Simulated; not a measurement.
# K10Te6, r2SCAN: a self-consistent calculation at fixed positions

Program: an electronic-structure code (development build), plane waves with its own PAW datasets. The cell matches entry 1532230 of the Crystallography Open Database, at 0.975 times its volume per atom.

## Input

Lengths are in Å, energies in eV and positions fractional. Keys for the starting density, mixing and convergence are left out.

```yaml
crystal:
  lattice:
    - [-6.87109936, 6.87109936, 3.1957495]
    - [6.87109936, -6.87109936, 3.1957495]
    - [6.87109936, 6.87109936, -3.1957495]
  atoms:
    - { symbol: K, position: [0.75, 0.25, 0.5] }
    - { symbol: K, position: [0.25, 0.75, 0.5] }
    - { symbol: Te, position: [0.345, 0.1556, 0.5006] }
    - { symbol: Te, position: [0.1556, 0.655, 0.8106] }
    - { symbol: Te, position: [0.655, 0.8444, 0.4994] }
    - { symbol: Te, position: [0.8444, 0.345, 0.1894] }
    - { symbol: Te, position: [0.2213, 0.2213, 0.0] }
    - { symbol: Te, position: [0.7787, 0.7787, 0.0] }
    - { symbol: K, position: [0.2806, 0.4117, 0.6923] }
    - { symbol: K, position: [0.4117, 0.7194, 0.1311] }
    - { symbol: K, position: [0.7194, 0.5883, 0.3077] }
    - { symbol: K, position: [0.5883, 0.2806, 0.8689] }
    - { symbol: K, position: [0.0903, 0.2245, 0.3148] }
    - { symbol: K, position: [0.2245, 0.9097, 0.1342] }
    - { symbol: K, position: [0.9097, 0.7755, 0.6852] }
    - { symbol: K, position: [0.7755, 0.0903, 0.8658] }
kpoints:
  mp_grid: { grid: [3, 3, 2], shift: [0.0, 0.0, 0.0] }
magnetization:
  spin_polarized: false
scf:
  occupations: { method: cold, width: 0.0155 }
  lower_state_search: "off"
hamiltonian:
  pseudopotentials: { kind: paw }
  xc: r2scan
basis:
  ecutwfc: 500
```

## Result

- Free energy: -57412.6322 eV per cell, -3588.2895 eV per atom (its zero depends on the PAW datasets)
- Energy extrapolated to zero smearing: -57412.6322 eV per cell
- Valence electrons: 186
- k-points at the start of the run: 10
- Spin: not polarised

Electrons near each atom are the smooth valence density's integral over a sphere (radii in Å: K 1.40, Te 1.40). The spheres may overlap, only waves up to 11 Å⁻¹ are summed, and the values aren't ionic charges.

| Atom | Electrons |
|---|---|
| K 1 | 7.87 |
| K 2 | 7.87 |
| Te 3 | 14.16 |
| Te 4 | 14.16 |
| Te 5 | 14.16 |
| Te 6 | 14.16 |
| Te 7 | 14.11 |
| Te 8 | 14.11 |
| K 9 | 7.82 |
| K 10 | 7.82 |
| K 11 | 7.82 |
| K 12 | 7.82 |
| K 13 | 7.82 |
| K 14 | 7.82 |
| K 15 | 7.82 |
| K 16 | 7.82 |

Long-wave Fourier components of the smooth valence density, as its integral over the cell times exp(-iG·r), in electrons:

| h k l | d, Å | Re | Im |
|---|---|---|---|
| 0 0 1 | 9.717 | 4.31 | 0.00 |
| 1 -1 0 | 9.717 | 4.31 | 0.00 |
| 1 -1 1 | 6.871 | 6.83 | 0.00 |
| 1 -1 -1 | 6.871 | 6.83 | 0.00 |
| 0 1 0 | 5.795 | 4.27 | 0.00 |
| 0 1 -1 | 5.795 | 4.27 | 0.00 |
| 1 0 0 | 5.795 | 4.27 | 0.00 |
| 1 0 -1 | 5.795 | 4.27 | 0.00 |
| 0 0 2 | 4.859 | 24.2 | 0.00 |
| 2 -2 0 | 4.859 | 24.2 | 0.00 |
| 0 1 1 | 4.430 | -15.8 | 0.00 |
| 0 1 -2 | 4.430 | 24.1 | 0.00 |
| 1 0 1 | 4.430 | 24.1 | 0.00 |
| 1 0 -2 | 4.430 | -15.8 | 0.00 |

This state isn't known to be the ground state.
